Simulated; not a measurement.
# Sb4Li4Ni4O2, PBE: a self-consistent calculation at fixed positions

Program: an electronic-structure code (development build), plane waves with its own PAW datasets. The cell is a known structure type with other elements put in, at an estimated volume. It was generated, and needn't be a real material.

## Input

Lengths are in Å, energies in eV and positions fractional. Keys for the starting density, mixing and convergence are left out.

```yaml
crystal:
  lattice:
    - [0.0, 3.85966104, 0.0]
    - [7.71932209, 0.0, 0.0]
    - [1.92983102, 1.92983102, -7.69493627]
  atoms:
    - { symbol: Sb, position: [0.12149, 0.060745, 0.75702] }
    - { symbol: Sb, position: [0.12149, 0.560745, 0.75702] }
    - { symbol: Sb, position: [0.87851, 0.439255, 0.24298] }
    - { symbol: Sb, position: [0.87851, 0.939255, 0.24298] }
    - { symbol: Li, position: [0.3188, 0.1594, 0.3624] }
    - { symbol: Li, position: [0.3188, 0.6594, 0.3624] }
    - { symbol: Li, position: [0.6812, 0.3406, 0.6376] }
    - { symbol: Li, position: [0.6812, 0.8406, 0.6376] }
    - { symbol: Ni, position: [0.5, 0.0, 0.0] }
    - { symbol: Ni, position: [0.5, 0.5, 0.0] }
    - { symbol: Ni, position: [0.0, 0.25, 0.0] }
    - { symbol: Ni, position: [0.0, 0.75, 0.0] }
    - { symbol: O, position: [0.5, 0.25, 0.0] }
    - { symbol: O, position: [0.5, 0.75, 0.0] }
kpoints:
  mp_grid: { grid: [5, 3, 3], shift: [0.0, 0.0, 0.0] }
magnetization:
  spin_polarized: true
scf:
  occupations: { method: cold, width: 0.035 }
hamiltonian:
  pseudopotentials: { kind: paw }
  xc: pbe
basis:
  ecutwfc: 420
```

## Result

- Free energy: -51250.3012 eV per cell, -3660.7358 eV per atom (its zero depends on the PAW datasets)
- Energy extrapolated to zero smearing: -51250.3002 eV per cell
- Valence electrons: 156
- k-points at the start of the run: 23
- Spin: collinear, with every site's spin moment under 0.01 μB

Electrons near each atom are the smooth valence density's integral over a sphere (radii in Å: Sb 1.40, Li 1.40, Ni 1.38, O 0.95). The spheres may overlap, only waves up to 11 Å⁻¹ are summed, and the values aren't ionic charges.

| Atom | Electrons |
|---|---|
| Sb 1 | 13.19 |
| Sb 2 | 13.19 |
| Sb 3 | 13.19 |
| Sb 4 | 13.19 |
| Li 5 | 2.55 |
| Li 6 | 2.55 |
| Li 7 | 2.55 |
| Li 8 | 2.55 |
| Ni 9 | 18.00 |
| Ni 10 | 18.00 |
| Ni 11 | 18.00 |
| Ni 12 | 18.00 |
| O 13 | 5.70 |
| O 14 | 5.70 |

Long-wave Fourier components of the smooth valence density, as its integral over the cell times exp(-iG·r), in electrons:

| h k l | d, Å | Re | Im |
|---|---|---|---|
| 0 0 1 | 7.695 | 75.4 | 0.00 |
| 0 0 2 | 3.848 | 26.2 | 0.00 |
| 0 2 1 | 3.744 | 16.8 | 0.00 |
| 1 0 0 | 3.744 | 16.8 | 0.00 |
| 1 0 1 | 3.744 | 16.8 | 0.00 |
| 0 2 0 | 3.744 | 16.8 | 0.00 |
| 0 2 2 | 3.084 | -25.8 | 0.00 |
| 1 0 2 | 3.084 | -25.8 | 0.00 |
| 1 0 -1 | 3.084 | -25.7 | 0.00 |
| 0 2 -1 | 3.084 | -25.8 | 0.00 |
| 1 2 1 | 2.729 | -4.07 | 0.00 |
| 1 -2 0 | 2.729 | -4.09 | 0.00 |
| 1 2 2 | 2.572 | -45.1 | 0.00 |
| 1 -2 -1 | 2.572 | -45.1 | 0.00 |

This state isn't known to be the ground state.
